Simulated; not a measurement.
# LiRh3, PBE: a self-consistent calculation at fixed positions

Program: an electronic-structure code (development build), plane waves with its own PAW datasets. The cell is a known structure type with other elements put in, then strained and with its atoms displaced. It was generated, and needn't be a real material.

## Input

Lengths are in Å, energies in eV and positions fractional. Keys for the starting density, mixing and convergence are left out.

```yaml
crystal:
  lattice:
    - [3.701458, 0.024893, -0.012913]
    - [0.024893, 3.806872, 0.025069]
    - [-0.012913, 0.025069, 3.702158]
  atoms:
    - { symbol: Li, position: [0.983878, 0.999207, 0.998409] }
    - { symbol: Rh, position: [0.997159, 0.499122, 0.495093] }
    - { symbol: Rh, position: [0.502816, 0.996144, 0.486287] }
    - { symbol: Rh, position: [0.510467, 0.506167, 0.998037] }
kpoints:
  mp_grid: { grid: [5, 5, 5], shift: [0.5, 0.0, 0.5] }
magnetization:
  spin_polarized: false
scf:
  occupations: { method: fermi_dirac, width: 0.026 }
  lower_state_search: "off"
hamiltonian:
  pseudopotentials: { kind: paw }
  xc: pbe
basis:
  ecutwfc: 420
```

## Result

- Free energy: -19413.3038 eV per cell, -4853.3260 eV per atom (its zero depends on the PAW datasets)
- Energy extrapolated to zero smearing: -19413.2944 eV per cell
- Valence electrons: 54
- k-points at the start of the run: 63
- Spin: not polarised

Electrons near each atom are the smooth valence density's integral over a sphere (radii in Å: Li 1.40, Rh 1.40). The spheres may overlap, only waves up to 11 Å⁻¹ are summed, and the values aren't ionic charges.

| Atom | Electrons |
|---|---|
| Li 1 | 3.48 |
| Rh 2 | 16.42 |
| Rh 3 | 16.39 |
| Rh 4 | 16.42 |

Long-wave Fourier components of the smooth valence density, as its integral over the cell times exp(-iG·r), in electrons:

| h k l | d, Å | Re | Im |
|---|---|---|---|
| 0 1 0 | 3.806 | -10.4 | 0.74 |
| 0 0 1 | 3.702 | -10.1 | -1.28 |
| 1 0 0 | 3.701 | -10.2 | 1.48 |
| 0 1 1 | 2.672 | -7.77 | -0.43 |
| 1 1 0 | 2.671 | -7.89 | -1.10 |
| 0 1 -1 | 2.636 | -7.69 | 0.82 |
| 1 -1 0 | 2.636 | -7.72 | 0.20 |
| 1 0 -1 | 2.627 | -7.70 | 0.04 |
| 1 0 1 | 2.608 | -7.62 | 0.88 |
| 1 1 1 | 2.171 | 24.0 | 0.59 |
| 1 -1 -1 | 2.162 | 23.8 | -1.25 |
| 1 1 -1 | 2.162 | 23.8 | -1.37 |
| 1 -1 1 | 2.133 | 23.5 | 0.70 |
| 0 2 0 | 1.903 | 19.8 | -0.09 |

This state isn't known to be the ground state.
